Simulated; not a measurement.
# C6Al4Zr3, RPBE: a self-consistent calculation at fixed positions

Program: an electronic-structure code (development build), plane waves with its own PAW datasets. The cell is strained, with displaced atoms. It was generated, and needn't be a real material.

## Input

Lengths are in Å, energies in eV and positions fractional. Keys for the starting density, mixing and convergence are left out.

```yaml
crystal:
  lattice:
    - [1.693607, 2.722931, -0.019892]
    - [-1.656594, 2.701562, -0.03654]
    - [0.069574, -1.968472, 15.820717]
  atoms:
    - { symbol: C, position: [0.97644, 0.988215, 0.009267] }
    - { symbol: Al, position: [0.589051, 0.586186, 0.608278] }
    - { symbol: C, position: [0.285737, 0.413321, 0.159259] }
    - { symbol: Zr, position: [0.959165, 0.952594, 0.752633] }
    - { symbol: C, position: [0.196703, 0.276821, 0.638416] }
    - { symbol: Al, position: [0.411586, 0.463766, 0.344526] }
    - { symbol: C, position: [0.601142, 0.568848, 0.815839] }
    - { symbol: C, position: [0.511765, 0.509809, 0.497662] }
    - { symbol: Al, position: [0.028325, 0.125118, 0.226702] }
    - { symbol: C, position: [0.212124, 0.068109, 0.331611] }
    - { symbol: Al, position: [0.13258, 0.22938, 0.469963] }
    - { symbol: Zr, position: [0.284623, 0.252774, 0.909819] }
    - { symbol: Zr, position: [0.629674, 0.748912, 0.088011] }
kpoints:
  mp_grid: { grid: [6, 6, 2], shift: [0.0, 0.5, 0.5] }
magnetization:
  spin_polarized: false
scf:
  occupations: { method: fermi_dirac, width: 0.0143 }
  lower_state_search: "off"
hamiltonian:
  pseudopotentials: { kind: paw }
  xc: rpbe
basis:
  ecutwfc: 420
```

## Result

- Free energy: -16244.3311 eV per cell, -1249.5639 eV per atom (its zero depends on the PAW datasets)
- Energy extrapolated to zero smearing: -16244.3295 eV per cell
- Valence electrons: 72
- k-points at the start of the run: 36
- Spin: not polarised

Electrons near each atom are the smooth valence density's integral over a sphere (radii in Å: C 1.06, Al 1.40, Zr 1.40). The spheres may overlap, only waves up to 11 Å⁻¹ are summed, and the values aren't ionic charges.

| Atom | Electrons |
|---|---|
| C 1 | 3.87 |
| Al 2 | 3.74 |
| C 3 | 4.08 |
| Zr 4 | 10.68 |
| C 5 | 3.98 |
| Al 6 | 3.76 |
| C 7 | 4.11 |
| C 8 | 4.25 |
| Al 9 | 3.38 |
| C 10 | 4.47 |
| Al 11 | 3.29 |
| Zr 12 | 10.27 |
| Zr 13 | 10.72 |

Long-wave Fourier components of the smooth valence density, as its integral over the cell times exp(-iG·r), in electrons:

| h k l | d, Å | Re | Im |
|---|---|---|---|
| 0 0 1 | 15.799 | 13.0 | 7.46 |
| 0 0 2 | 7.899 | -0.94 | -0.94 |
| 0 0 3 | 5.266 | -2.50 | -7.94 |
| 0 0 4 | 3.950 | -2.42 | -3.74 |
| 0 0 5 | 3.160 | -8.64 | 5.55 |
| 1 0 0 | 2.862 | -0.83 | -5.50 |
| 1 0 -1 | 2.847 | -0.55 | -3.93 |
| 0 1 0 | 2.825 | 2.40 | -2.21 |
| 0 1 -1 | 2.820 | -0.24 | -0.32 |
| 1 0 1 | 2.785 | -1.48 | 6.20 |
| 1 0 -2 | 2.746 | -12.1 | -0.67 |
| 0 1 1 | 2.743 | 4.93 | 4.33 |
| 0 1 -2 | 2.729 | -11.1 | -2.64 |
| 1 1 -1 | 2.710 | -2.53 | -2.96 |

This state isn't known to be the ground state.
